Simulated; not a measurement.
# Ru4Sm2Si4, PBE: a self-consistent calculation at fixed positions

Program: an electronic-structure code (development build), plane waves with its own PAW datasets. The cell is a known structure type with other elements put in, at an estimated volume. It was generated, and needn't be a real material.

## Input

Lengths are in Å, energies in eV and positions fractional. Keys for the starting density, mixing and convergence are left out.

```yaml
crystal:
  lattice:
    - [4.21935706, 4.21935706, 0.0]
    - [-4.21935706, 4.21935706, 0.0]
    - [2.10967802, 2.10967802, -4.8629006]
  atoms:
    - { symbol: Ru, position: [0.0, 0.75, 0.5] }
    - { symbol: Ru, position: [0.5, 0.25, 0.5] }
    - { symbol: Ru, position: [0.0, 0.25, 0.5] }
    - { symbol: Ru, position: [0.5, 0.75, 0.5] }
    - { symbol: Sm, position: [0.0, 0.0, 0.0] }
    - { symbol: Sm, position: [0.5, 0.5, 0.0] }
    - { symbol: Si, position: [0.375, 0.0, 0.25] }
    - { symbol: Si, position: [0.875, 0.5, 0.25] }
    - { symbol: Si, position: [0.125, 0.5, 0.75] }
    - { symbol: Si, position: [0.625, 0.0, 0.75] }
kpoints:
  mp_grid: { grid: [4, 3, 4], shift: [0.0, 0.0, 0.0] }
magnetization:
  spin_polarized: true
scf:
  occupations: { method: tetrahedron }
hamiltonian:
  pseudopotentials: { kind: paw }
  xc: pbe
basis:
  ecutwfc: 420
```

## Result

- Free energy: -42554.5617 eV per cell, -4255.4562 eV per atom (its zero depends on the PAW datasets)
- Valence electrons: 112
- k-points at the start of the run: 14
- Spin: collinear
- Total spin moment of the cell: about 11.8 μB

Electrons near each atom are the smooth valence density's integral over a sphere (radii in Å: Ru 1.40, Sm 1.40, Si 1.40). The spheres may overlap, only waves up to 11 Å⁻¹ are summed, and the values aren't ionic charges. The spin moments are the program's own, from other spheres that don't overlap.

| Atom | Electrons | Spin moment, μB |
|---|---|---|
| Ru 1 | 15.33 | 0.00 |
| Ru 2 | 15.33 | 0.00 |
| Ru 3 | 15.33 | 0.00 |
| Ru 4 | 15.33 | 0.00 |
| Sm 5 | 13.74 | 5.53 |
| Sm 6 | 13.74 | 5.53 |
| Si 7 | 3.83 | 0.01 |
| Si 8 | 3.83 | 0.01 |
| Si 9 | 3.83 | 0.01 |
| Si 10 | 3.83 | 0.01 |

Long-wave Fourier components of the smooth valence density, as its integral over the cell times exp(-iG·r), in electrons:

| h k l | d, Å | Re | Im |
|---|---|---|---|
| 0 0 1 | 4.863 | -28.0 | 0.00 |
| 1 1 0 | 3.871 | 16.2 | 0.00 |
| 1 1 1 | 3.871 | 16.2 | 0.00 |
| 1 -1 1 | 3.871 | 16.2 | 0.00 |
| 1 -1 0 | 3.871 | 16.2 | 0.00 |
| 2 0 1 | 2.983 | -16.9 | 0.00 |
| 0 2 0 | 2.983 | -16.9 | 0.00 |
| 1 1 2 | 2.571 | 16.6 | 0.00 |
| 1 1 -1 | 2.571 | 16.6 | 0.00 |
| 1 -1 2 | 2.571 | 16.6 | 0.00 |
| 1 -1 -1 | 2.571 | 16.6 | 0.00 |
| 2 0 2 | 2.543 | 46.9 | 0.00 |
| 0 2 1 | 2.543 | 46.9 | 0.00 |
| 0 2 -1 | 2.543 | 46.9 | 0.00 |

This state isn't known to be the ground state. An open f shell has many self-consistent states, and a run often ends in a higher one.
